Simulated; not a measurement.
# Si2Rh4Ce2, PBE: a self-consistent calculation at fixed positions

Program: an electronic-structure code (development build), plane waves with its own PAW datasets. The cell is strained, with displaced atoms. It was generated, and needn't be a real material.

## Input

Lengths are in Å, energies in eV and positions fractional. Keys for the starting density, mixing and convergence are left out.

```yaml
crystal:
  lattice:
    - [3.939681, 0.005482, -0.009533]
    - [1.957814, -8.565505, -0.027688]
    - [0.009595, -0.010517, -3.936499]
  atoms:
    - { symbol: Si, position: [0.310445, 0.35155, 0.755724] }
    - { symbol: Si, position: [0.689803, 0.631911, 0.243429] }
    - { symbol: Rh, position: [0.740475, 0.501882, 0.760748], spin: 1.0 }
    - { symbol: Rh, position: [0.257981, 0.50189, 0.248821], spin: 1.0 }
    - { symbol: Ce, position: [0.112491, 0.802275, 0.753816], spin: 1.0 }
    - { symbol: Ce, position: [0.884103, 0.19915, 0.251952], spin: 1.0 }
    - { symbol: Rh, position: [0.456928, 0.092518, 0.740301], spin: 1.0 }
    - { symbol: Rh, position: [0.528273, 0.910832, 0.239302], spin: 1.0 }
kpoints:
  mp_grid: { grid: [5, 2, 5], shift: [0.0, 0.5, 0.0] }
magnetization:
  spin_polarized: true
scf:
  occupations: { method: fermi_dirac }
hamiltonian:
  pseudopotentials: { kind: paw }
  xc: pbe
basis:
  ecutwfc: 420
```

## Result

- Free energy: -40041.3685 eV per cell, -5005.1711 eV per atom (its zero depends on the PAW datasets)
- Energy extrapolated to zero smearing: -40041.2033 eV per cell
- Valence electrons: 100
- k-points at the start of the run: 25
- Spin: collinear
- Total spin moment of the cell: about 0.4 μB

Electrons near each atom are the smooth valence density's integral over a sphere (radii in Å: Si 1.40, Rh 1.40, Ce 1.40). The spheres may overlap, only waves up to 11 Å⁻¹ are summed, and the values aren't ionic charges. The spin moments are the program's own, from other spheres that don't overlap.

| Atom | Electrons | Spin moment, μB |
|---|---|---|
| Si 1 | 4.32 | 0.00 |
| Si 2 | 4.50 | 0.00 |
| Rh 3 | 16.85 | 0.00 |
| Rh 4 | 16.84 | 0.00 |
| Ce 5 | 9.43 | 0.20 |
| Ce 6 | 9.45 | 0.19 |
| Rh 7 | 16.68 | -0.01 |
| Rh 8 | 16.59 | -0.02 |

Long-wave Fourier components of the smooth valence density, as its integral over the cell times exp(-iG·r), in electrons:

| h k l | d, Å | Re | Im |
|---|---|---|---|
| 0 1 0 | 8.568 | -2.76 | -0.16 |
| 0 2 0 | 4.284 | 25.5 | -0.88 |
| 0 0 1 | 3.936 | 1.29 | -0.04 |
| 1 0 0 | 3.842 | -17.9 | -1.06 |
| 1 1 0 | 3.837 | -13.2 | -0.90 |
| 0 1 1 | 3.584 | 3.57 | 1.14 |
| 0 1 -1 | 3.570 | -5.39 | 1.00 |
| 1 -1 0 | 3.247 | -16.1 | -1.11 |
| 1 2 0 | 3.239 | -14.5 | -0.05 |
| 0 2 1 | 2.906 | 12.6 | 0.69 |
| 0 2 -1 | 2.891 | -11.0 | 1.88 |
| 0 3 0 | 2.856 | -28.8 | 1.21 |
| 1 1 1 | 2.756 | 7.67 | -1.47 |
| 1 0 1 | 2.754 | -8.86 | 0.96 |

This state isn't known to be the ground state. An open f shell has many self-consistent states, and a run often ends in a higher one.
